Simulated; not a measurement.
# Dy2Se2O6ScNi5, PBE: a self-consistent calculation at fixed positions

Program: an electronic-structure code (development build), plane waves with its own PAW datasets. The cell is a stack of two films. It was generated, and needn't be a real material.

## Input

Lengths are in Å, energies in eV and positions fractional. Keys for the starting density, mixing and convergence are left out.

```yaml
crystal:
  lattice:
    - [4.843176, 0.094377, -0.027753]
    - [-0.076416, -4.253891, -0.073571]
    - [-0.061176, 0.200291, 11.20144]
  atoms:
    - { symbol: Dy, position: [0.108433, 0.877031, 0.509503] }
    - { symbol: Dy, position: [0.618368, 0.857717, 0.120546] }
    - { symbol: Se, position: [0.615192, 0.352235, 0.413371] }
    - { symbol: Se, position: [0.106721, 0.32536, 0.224744] }
    - { symbol: O, position: [0.599097, 0.020701, 0.397702] }
    - { symbol: O, position: [0.091588, 0.719371, 0.236848] }
    - { symbol: O, position: [0.374626, 0.407376, 0.544338] }
    - { symbol: O, position: [0.88581, 0.283483, 0.102377] }
    - { symbol: O, position: [0.335829, 0.314906, 0.111721] }
    - { symbol: O, position: [0.842849, 0.427202, 0.547542] }
    - { symbol: Sc, position: [0.982504, 0.391231, 0.720037] }
    - { symbol: Ni, position: [0.715316, 0.905246, 0.875696] }
    - { symbol: Ni, position: [0.484939, 0.906185, 0.722338] }
    - { symbol: Ni, position: [0.19763, 0.920253, 0.890978] }
    - { symbol: Ni, position: [0.465906, 0.373904, 0.816126] }
    - { symbol: Ni, position: [0.987057, 0.404654, 0.934275] }
kpoints:
  mp_grid: { grid: [4, 4, 2], shift: [0.0, 0.0, 0.5] }
magnetization:
  spin_polarized: false
scf:
  occupations: { method: fermi_dirac }
  lower_state_search: "off"
hamiltonian:
  pseudopotentials: { kind: paw }
  xc: pbe
basis:
  ecutwfc: 420
```

## Result

- Free energy: -66875.3495 eV per cell, -4179.7093 eV per atom (its zero depends on the PAW datasets)
- Energy extrapolated to zero smearing: -66874.3859 eV per cell
- Valence electrons: 209
- k-points at the start of the run: 16
- Spin: not polarised

Electrons near each atom are the smooth valence density's integral over a sphere (radii in Å: Dy 1.40, Se 1.40, O 0.95, Sc 1.40, Ni 1.38). The spheres may overlap, only waves up to 11 Å⁻¹ are summed, and the values aren't ionic charges.

| Atom | Electrons |
|---|---|
| Dy 1 | 17.88 |
| Dy 2 | 17.86 |
| Se 3 | 17.44 |
| Se 4 | 16.95 |
| O 5 | 6.24 |
| O 6 | 5.77 |
| O 7 | 5.62 |
| O 8 | 5.82 |
| O 9 | 5.77 |
| O 10 | 5.75 |
| Sc 11 | 9.73 |
| Ni 12 | 18.02 |
| Ni 13 | 17.89 |
| Ni 14 | 17.70 |
| Ni 15 | 17.74 |
| Ni 16 | 17.70 |

Long-wave Fourier components of the smooth valence density, as its integral over the cell times exp(-iG·r), in electrons:

| h k l | d, Å | Re | Im |
|---|---|---|---|
| 0 0 1 | 11.196 | 22.2 | 25.8 |
| 0 0 2 | 5.598 | -1.52 | 24.5 |
| 1 0 0 | 4.840 | -3.73 | -1.16 |
| 1 0 -1 | 4.463 | 1.81 | 17.7 |
| 1 0 1 | 4.423 | 9.78 | -8.91 |
| 0 1 0 | 4.250 | 8.53 | -9.42 |
| 0 1 -1 | 4.021 | 15.5 | -8.10 |
| 0 1 1 | 3.927 | -3.33 | 12.0 |
| 0 0 3 | 3.732 | -53.9 | 3.02 |
| 1 0 -2 | 3.684 | 23.8 | 9.99 |
| 1 0 2 | 3.640 | 15.9 | 4.43 |
| 0 1 -2 | 3.444 | -4.69 | 0.64 |
| 0 1 2 | 3.328 | 8.16 | 7.83 |
| 1 -1 0 | 3.255 | -17.8 | 8.18 |

This state isn't known to be the ground state.
